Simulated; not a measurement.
# BaMo6S8Tl, PBE: a self-consistent calculation at fixed positions

Program: an electronic-structure code (development build), plane waves with its own PAW datasets. The cell is a crystal's, with a point defect. It was generated, and needn't be a real material.

## Input

Lengths are in Å, energies in eV and positions fractional. Keys for the starting density, mixing and convergence are left out.

```yaml
crystal:
  lattice:
    - [6.366487, 0.106592, -0.035697]
    - [0.325121, 6.768535, -0.026621]
    - [0.099426, 0.12281, 6.87045]
  atoms:
    - { symbol: Ba, position: [0.984702, 0.996692, 0.019663] }
    - { symbol: Mo, position: [0.211269, 0.572057, 0.420923] }
    - { symbol: Mo, position: [0.75525, 0.421797, 0.577968] }
    - { symbol: Mo, position: [0.438789, 0.225003, 0.584576] }
    - { symbol: Mo, position: [0.56668, 0.756728, 0.411072] }
    - { symbol: Mo, position: [0.576165, 0.413911, 0.248452] }
    - { symbol: Mo, position: [0.456215, 0.590309, 0.768945] }
    - { symbol: S, position: [0.126343, 0.391631, 0.741491] }
    - { symbol: S, position: [0.888834, 0.611677, 0.29385] }
    - { symbol: S, position: [0.280215, 0.231536, 0.228786] }
    - { symbol: S, position: [0.729933, 0.718439, 0.740771] }
    - { symbol: S, position: [0.38553, 0.764528, 0.126448] }
    - { symbol: S, position: [0.59962, 0.272976, 0.865523] }
    - { symbol: S, position: [0.743348, 0.098031, 0.384852] }
    - { symbol: S, position: [0.255391, 0.883048, 0.608357] }
    - { symbol: Tl, position: [0.013397, 0.130759, 0.523741] }
kpoints:
  mp_grid: { grid: [3, 3, 3], shift: [0.5, 0.5, 0.0] }
magnetization:
  spin_polarized: false
scf:
  occupations: { method: fermi_dirac }
  lower_state_search: "off"
hamiltonian:
  pseudopotentials: { kind: paw }
  xc: pbe
basis:
  ecutwfc: 420
```

## Result

- Free energy: -54348.8622 eV per cell, -3396.8039 eV per atom (its zero depends on the PAW datasets)
- Energy extrapolated to zero smearing: -54348.7854 eV per cell
- Valence electrons: 155
- k-points at the start of the run: 14
- Spin: not polarised

Electrons near each atom are the smooth valence density's integral over a sphere (radii in Å: Ba 1.40, Mo 1.40, S 1.32, Tl 1.40). The spheres may overlap, only waves up to 11 Å⁻¹ are summed, and the values aren't ionic charges.

| Atom | Electrons |
|---|---|
| Ba 1 | 7.41 |
| Mo 2 | 12.88 |
| Mo 3 | 13.43 |
| Mo 4 | 13.13 |
| Mo 5 | 13.14 |
| Mo 6 | 12.96 |
| Mo 7 | 13.34 |
| S 8 | 5.54 |
| S 9 | 5.76 |
| S 10 | 5.49 |
| S 11 | 6.02 |
| S 12 | 5.49 |
| S 13 | 5.71 |
| S 14 | 6.08 |
| S 15 | 5.70 |
| Tl 16 | 12.19 |

Long-wave Fourier components of the smooth valence density, as its integral over the cell times exp(-iG·r), in electrons:

| h k l | d, Å | Re | Im |
|---|---|---|---|
| 0 0 1 | 6.871 | -46.7 | 0.51 |
| 0 1 0 | 6.761 | -25.7 | -7.48 |
| 1 0 0 | 6.354 | -25.3 | 2.12 |
| 0 1 1 | 4.854 | 15.1 | 5.20 |
| 1 1 0 | 4.787 | 23.7 | -9.66 |
| 0 1 -1 | 4.786 | 4.40 | 8.01 |
| 1 0 1 | 4.684 | 5.35 | -2.24 |
| 1 0 -1 | 4.646 | 3.09 | 0.02 |
| 1 -1 0 | 4.488 | 16.4 | 2.08 |
| 1 1 1 | 3.958 | 8.86 | 7.38 |
| 1 1 -1 | 3.898 | -1.15 | 4.97 |
| 1 -1 -1 | 3.764 | 4.20 | -5.38 |
| 1 -1 1 | 3.751 | 5.57 | -0.48 |
| 0 0 2 | 3.436 | 0.49 | -1.09 |

This state isn't known to be the ground state.
